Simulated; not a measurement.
# AlTi3O12Sr4, PBE: a self-consistent calculation at fixed positions

Program: an electronic-structure code (development build), plane waves with its own PAW datasets. The cell is a crystal's, with a point defect. It was generated, and needn't be a real material.

## Input

Lengths are in Å, energies in eV and positions fractional. Keys for the starting density, mixing and convergence are left out.

```yaml
crystal:
  lattice:
    - [3.89068517, 3.89068517, 0.0]
    - [-3.89068517, 3.89068517, 0.0]
    - [0.0, 0.0, 7.78137034]
  atoms:
    - { symbol: Al, position: [0.0, 0.0, 0.0] }
    - { symbol: Ti, position: [0.0, 0.0, 0.5] }
    - { symbol: Ti, position: [0.5, 0.5, 0.0] }
    - { symbol: Ti, position: [0.5, 0.5, 0.5] }
    - { symbol: O, position: [0.25, 0.75, 0.0], spin: 0.167 }
    - { symbol: O, position: [0.25, 0.75, 0.5] }
    - { symbol: O, position: [0.75, 0.25, 0.0], spin: 0.167 }
    - { symbol: O, position: [0.75, 0.25, 0.5] }
    - { symbol: O, position: [0.25, 0.25, 0.0], spin: 0.167 }
    - { symbol: O, position: [0.25, 0.25, 0.5] }
    - { symbol: O, position: [0.75, 0.75, 0.0], spin: 0.167 }
    - { symbol: O, position: [0.75, 0.75, 0.5] }
    - { symbol: O, position: [0.0, 0.0, 0.25], spin: 0.167 }
    - { symbol: O, position: [0.0, 0.0, 0.75], spin: 0.167 }
    - { symbol: O, position: [0.5, 0.5, 0.25] }
    - { symbol: O, position: [0.5, 0.5, 0.75] }
    - { symbol: Sr, position: [0.5, 0.0, 0.25] }
    - { symbol: Sr, position: [0.5, 0.0, 0.75] }
    - { symbol: Sr, position: [0.0, 0.5, 0.25] }
    - { symbol: Sr, position: [0.0, 0.5, 0.75] }
kpoints:
  mp_grid: { grid: [3, 3, 3], shift: [0.5, 0.5, 0.5] }
magnetization:
  spin_polarized: true
scf:
  occupations: { method: fermi_dirac, width: 0.0713 }
hamiltonian:
  pseudopotentials: { kind: paw }
  xc: pbe
basis:
  ecutwfc: 420
```

## Result

- Free energy: -29053.0863 eV per cell, -1452.6543 eV per atom (its zero depends on the PAW datasets)
- Energy extrapolated to zero smearing: -29053.0341 eV per cell
- Valence electrons: 151
- k-points at the start of the run: 6
- Spin: collinear
- Total spin moment of the cell: about 0.3 μB

Electrons near each atom are the smooth valence density's integral over a sphere (radii in Å: Al 1.40, Ti 1.40, O 0.95, Sr 1.40). The spheres may overlap, only waves up to 11 Å⁻¹ are summed, and the values aren't ionic charges. The spin moments are the program's own, from other spheres that don't overlap.

| Atom | Electrons | Spin moment, μB |
|---|---|---|
| Al 1 | 3.44 | 0.00 |
| Ti 2 | 12.14 | 0.00 |
| Ti 3 | 12.15 | -0.01 |
| Ti 4 | 12.15 | 0.00 |
| O 5 | 5.71 | 0.06 |
| O 6 | 5.74 | 0.00 |
| O 7 | 5.71 | 0.06 |
| O 8 | 5.74 | 0.00 |
| O 9 | 5.71 | 0.06 |
| O 10 | 5.74 | 0.00 |
| O 11 | 5.71 | 0.06 |
| O 12 | 5.74 | 0.00 |
| O 13 | 5.72 | 0.01 |
| O 14 | 5.72 | 0.01 |
| O 15 | 5.74 | 0.01 |
| O 16 | 5.74 | 0.01 |
| Sr 17 | 8.07 | 0.00 |
| Sr 18 | 8.07 | 0.00 |
| Sr 19 | 8.07 | 0.00 |
| Sr 20 | 8.07 | 0.00 |

Long-wave Fourier components of the smooth valence density, as its integral over the cell times exp(-iG·r), in electrons:

| h k l | d, Å | Re | Im |
|---|---|---|---|
| 0 0 1 | 7.781 | -8.53 | 0.00 |
| 0 1 0 | 5.502 | -8.14 | 0.00 |
| 1 0 0 | 5.502 | -8.14 | 0.00 |
| 0 1 1 | 4.493 | -7.84 | 0.00 |
| 0 1 -1 | 4.493 | -7.84 | 0.00 |
| 1 0 1 | 4.493 | -7.84 | 0.00 |
| 1 0 -1 | 4.493 | -7.84 | 0.00 |
| 0 0 2 | 3.891 | 22.9 | 0.00 |
| 1 1 0 | 3.891 | 23.0 | 0.00 |
| 1 -1 0 | 3.891 | 23.0 | 0.00 |
| 1 1 1 | 3.480 | -7.21 | 0.00 |
| 1 1 -1 | 3.480 | -7.21 | 0.00 |
| 1 -1 1 | 3.480 | -7.21 | 0.00 |
| 1 -1 -1 | 3.480 | -7.21 | 0.00 |

This state isn't known to be the ground state.
